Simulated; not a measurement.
# Al3Er2Si2, PBE: a self-consistent calculation at fixed positions

Program: an electronic-structure code (development build), plane waves with its own PAW datasets. The cell matches entry 1535325 of the Crystallography Open Database, at 0.982 times its volume per atom.

## Input

Lengths are in Å, energies in eV and positions fractional. Keys for the starting density, mixing and convergence are left out.

```yaml
crystal:
  lattice:
    - [4.99135368, 1.98838182, 0.0]
    - [4.99135368, -1.98838182, 0.0]
    - [1.20383243, 0.0, -6.39067994]
  atoms:
    - { symbol: Al, position: [0.3052, 0.3052, 0.8659] }
    - { symbol: Al, position: [0.6948, 0.6948, 0.1341] }
    - { symbol: Er, position: [0.61937, 0.61937, 0.67742], spin: 3.0 }
    - { symbol: Er, position: [0.38063, 0.38063, 0.32258], spin: -3.0 }
    - { symbol: Si, position: [0.0936, 0.0936, 0.3617] }
    - { symbol: Si, position: [0.9064, 0.9064, 0.6383] }
    - { symbol: Al, position: [0.0, 0.0, 0.0] }
kpoints:
  mp_grid: { grid: [5, 5, 3], shift: [0.5, 0.5, 0.5] }
magnetization:
  spin_polarized: true
scf:
  occupations: { method: cold, width: 0.2443 }
hamiltonian:
  pseudopotentials: { kind: paw }
  xc: pbe
basis:
  ecutwfc: 420
```

## Result

- Free energy: -27061.8892 eV per cell, -3865.9842 eV per atom (its zero depends on the PAW datasets)
- Energy extrapolated to zero smearing: -27061.8585 eV per cell
- Valence electrons: 61
- k-points at the start of the run: 24
- Spin: collinear
- Total spin moment of the cell: about 0.0 μB

Electrons near each atom are the smooth valence density's integral over a sphere (radii in Å: Al 1.40, Er 1.40, Si 1.40). The spheres may overlap, only waves up to 11 Å⁻¹ are summed, and the values aren't ionic charges. The spin moments are the program's own, from other spheres that don't overlap.

| Atom | Electrons | Spin moment, μB |
|---|---|---|
| Al 1 | 2.18 | 0.00 |
| Al 2 | 2.18 | 0.00 |
| Er 3 | 20.09 | 2.64 |
| Er 4 | 20.09 | -2.64 |
| Si 5 | 3.62 | 0.00 |
| Si 6 | 3.62 | 0.00 |
| Al 7 | 2.13 | 0.00 |

Long-wave Fourier components of the smooth valence density, as its integral over the cell times exp(-iG·r), in electrons:

| h k l | d, Å | Re | Im |
|---|---|---|---|
| 0 0 1 | 6.391 | -16.3 | 0.00 |
| 1 1 0 | 4.905 | 3.64 | 0.00 |
| 1 1 1 | 4.294 | 24.7 | 0.00 |
| 0 1 0 | 3.686 | -20.6 | 0.00 |
| 1 0 0 | 3.686 | -20.6 | 0.00 |
| 1 1 -1 | 3.584 | -27.4 | 0.00 |
| 0 1 1 | 3.293 | -10.2 | 0.00 |
| 1 0 1 | 3.293 | -10.2 | 0.00 |
| 0 0 2 | 3.195 | -18.4 | 0.00 |
| 0 1 -1 | 3.101 | 26.8 | 0.00 |
| 1 0 -1 | 3.101 | 26.8 | 0.00 |
| 1 1 2 | 2.938 | -22.0 | 0.00 |
| 1 2 0 | 2.526 | 16.1 | 0.00 |
| 2 1 0 | 2.526 | 16.1 | 0.00 |

This state isn't known to be the ground state. An open f shell has many self-consistent states, and a run often ends in a higher one.
